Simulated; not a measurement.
# S8Zn2In4, PBE: a self-consistent calculation at fixed positions

Program: an electronic-structure code (development build), plane waves with its own PAW datasets. The cell is a slab in vacuum. It was generated, and needn't be a real material.

## Input

Lengths are in Å, energies in eV and positions fractional. Keys for the starting density, mixing and convergence are left out.

```yaml
crystal:
  lattice:
    - [7.432103, 0.0, 0.0]
    - [0.502711, -7.596193, 0.0]
    - [0.0, 0.0, 18.209496]
  atoms:
    - { symbol: S, position: [0.558867, 0.20024, 0.108226] }
    - { symbol: S, position: [0.567697, 0.693934, 0.098906] }
    - { symbol: S, position: [0.787832, 0.408569, 0.252407] }
    - { symbol: S, position: [0.304298, 0.418918, 0.254435] }
    - { symbol: S, position: [0.048686, 0.189515, 0.104351] }
    - { symbol: S, position: [0.030483, 0.693207, 0.094881] }
    - { symbol: S, position: [0.802408, 0.941882, 0.244508] }
    - { symbol: S, position: [0.2967, 0.947615, 0.256736] }
    - { symbol: Zn, position: [0.790586, 0.184833, 0.183201] }
    - { symbol: Zn, position: [0.805112, 0.696423, 0.037188] }
    - { symbol: In, position: [0.552607, 0.693963, 0.250671] }
    - { symbol: In, position: [0.036575, 0.700396, 0.251428] }
    - { symbol: In, position: [0.299865, 0.436201, 0.109434] }
    - { symbol: In, position: [0.305377, 0.929976, 0.108995] }
kpoints:
  mp_grid: { grid: [3, 3, 1], shift: [0.0, 0.5, 0.0] }
magnetization:
  spin_polarized: false
scf:
  occupations: { method: fermi_dirac, width: 0.0203 }
  lower_state_search: "off"
hamiltonian:
  pseudopotentials: { kind: paw }
  xc: pbe
basis:
  ecutwfc: 420
```

## Result

- Free energy: -36247.6276 eV per cell, -2589.1163 eV per atom (its zero depends on the PAW datasets)
- Energy extrapolated to zero smearing: -36247.6276 eV per cell
- Valence electrons: 124
- k-points at the start of the run: 5
- Spin: not polarised

Electrons near each atom are the smooth valence density's integral over a sphere (radii in Å: S 1.32, Zn 1.40, In 1.40). The spheres may overlap, only waves up to 11 Å⁻¹ are summed, and the values aren't ionic charges.

| Atom | Electrons |
|---|---|
| S 1 | 5.31 |
| S 2 | 5.41 |
| S 3 | 5.29 |
| S 4 | 5.08 |
| S 5 | 5.20 |
| S 6 | 5.50 |
| S 7 | 5.38 |
| S 8 | 5.13 |
| Zn 9 | 11.85 |
| Zn 10 | 11.65 |
| In 11 | 11.26 |
| In 12 | 11.27 |
| In 13 | 11.30 |
| In 14 | 11.28 |

Long-wave Fourier components of the smooth valence density, as its integral over the cell times exp(-iG·r), in electrons:

| h k l | d, Å | Re | Im |
|---|---|---|---|
| 0 0 1 | 18.209 | 54.3 | -92.8 |
| 0 0 2 | 9.105 | -32.5 | -57.4 |
| 0 1 0 | 7.596 | -6.05 | 20.2 |
| 1 0 0 | 7.416 | -0.45 | 2.02 |
| 0 1 1 | 7.011 | 10.7 | 9.79 |
| 0 1 -1 | 7.011 | -14.2 | 2.96 |
| 1 0 1 | 6.868 | 0.33 | 0.49 |
| 1 0 -1 | 6.868 | -0.97 | -1.91 |
| 0 0 3 | 6.070 | -17.9 | 0.05 |
| 0 1 2 | 5.833 | -2.63 | -4.16 |
| 0 1 -2 | 5.833 | 2.76 | -0.57 |
| 1 0 2 | 5.750 | -5.02 | -0.09 |
| 1 0 -2 | 5.750 | 6.29 | -5.64 |
| 1 1 0 | 5.491 | -0.26 | 1.83 |

This state isn't known to be the ground state.
